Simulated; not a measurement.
# Te2SbCd, r2SCAN: a self-consistent calculation at fixed positions

Program: an electronic-structure code (development build), plane waves with its own PAW datasets. The cell is a known structure type with other elements put in, at an estimated volume. It was generated, and needn't be a real material.

## Input

Lengths are in Å, energies in eV and positions fractional. Keys for the starting density, mixing and convergence are left out.

```yaml
crystal:
  lattice:
    - [2.164274, 3.748631, 0.0]
    - [-2.164274, 3.748631, 0.0]
    - [0.0, -2.499084, 7.598359]
  atoms:
    - { symbol: Te, position: [0.243, 0.243, 0.729] }
    - { symbol: Te, position: [0.757, 0.757, 0.271] }
    - { symbol: Sb, position: [0.5, 0.5, 0.5] }
    - { symbol: Cd, position: [0.0, 0.0, 0.0] }
kpoints:
  mp_grid: { grid: [5, 5, 3], shift: [0.0, 0.0, 0.0] }
magnetization:
  spin_polarized: false
scf:
  occupations: { method: tetrahedron }
  lower_state_search: "off"
hamiltonian:
  pseudopotentials: { kind: paw }
  xc: r2scan
basis:
  ecutwfc: 500
```

## Result

- Free energy: -28757.5169 eV per cell, -7189.3792 eV per atom (its zero depends on the PAW datasets)
- Valence electrons: 67
- k-points at the start of the run: 24
- Spin: not polarised

Electrons near each atom are the smooth valence density's integral over a sphere (radii in Å: Te 1.40, Sb 1.40, Cd 1.40). The spheres may overlap, only waves up to 11 Å⁻¹ are summed, and the values aren't ionic charges.

| Atom | Electrons |
|---|---|
| Te 1 | 14.08 |
| Te 2 | 14.08 |
| Sb 3 | 12.94 |
| Cd 4 | 18.56 |

Long-wave Fourier components of the smooth valence density, as its integral over the cell times exp(-iG·r), in electrons:

| h k l | d, Å | Re | Im |
|---|---|---|---|
| 0 0 1 | 7.598 | 1.27 | 0.00 |
| 0 0 2 | 3.799 | 4.09 | 0.00 |
| 1 0 0 | 3.699 | 5.88 | 0.00 |
| 0 1 0 | 3.699 | 5.88 | 0.00 |
| 1 1 -1 | 3.699 | 5.88 | 0.00 |
| 1 0 -1 | 3.561 | 3.49 | 0.00 |
| 0 1 -1 | 3.561 | 3.49 | 0.00 |
| 1 1 0 | 3.561 | 3.49 | 0.00 |
| 1 0 1 | 3.132 | 42.1 | 0.00 |
| 0 1 1 | 3.132 | 42.1 | 0.00 |
| 1 1 -2 | 3.132 | 42.1 | 0.00 |
| 1 0 -2 | 2.896 | 8.52 | 0.00 |
| 0 1 -2 | 2.896 | 8.52 | 0.00 |
| 1 1 1 | 2.896 | 8.52 | 0.00 |

This state isn't known to be the ground state.
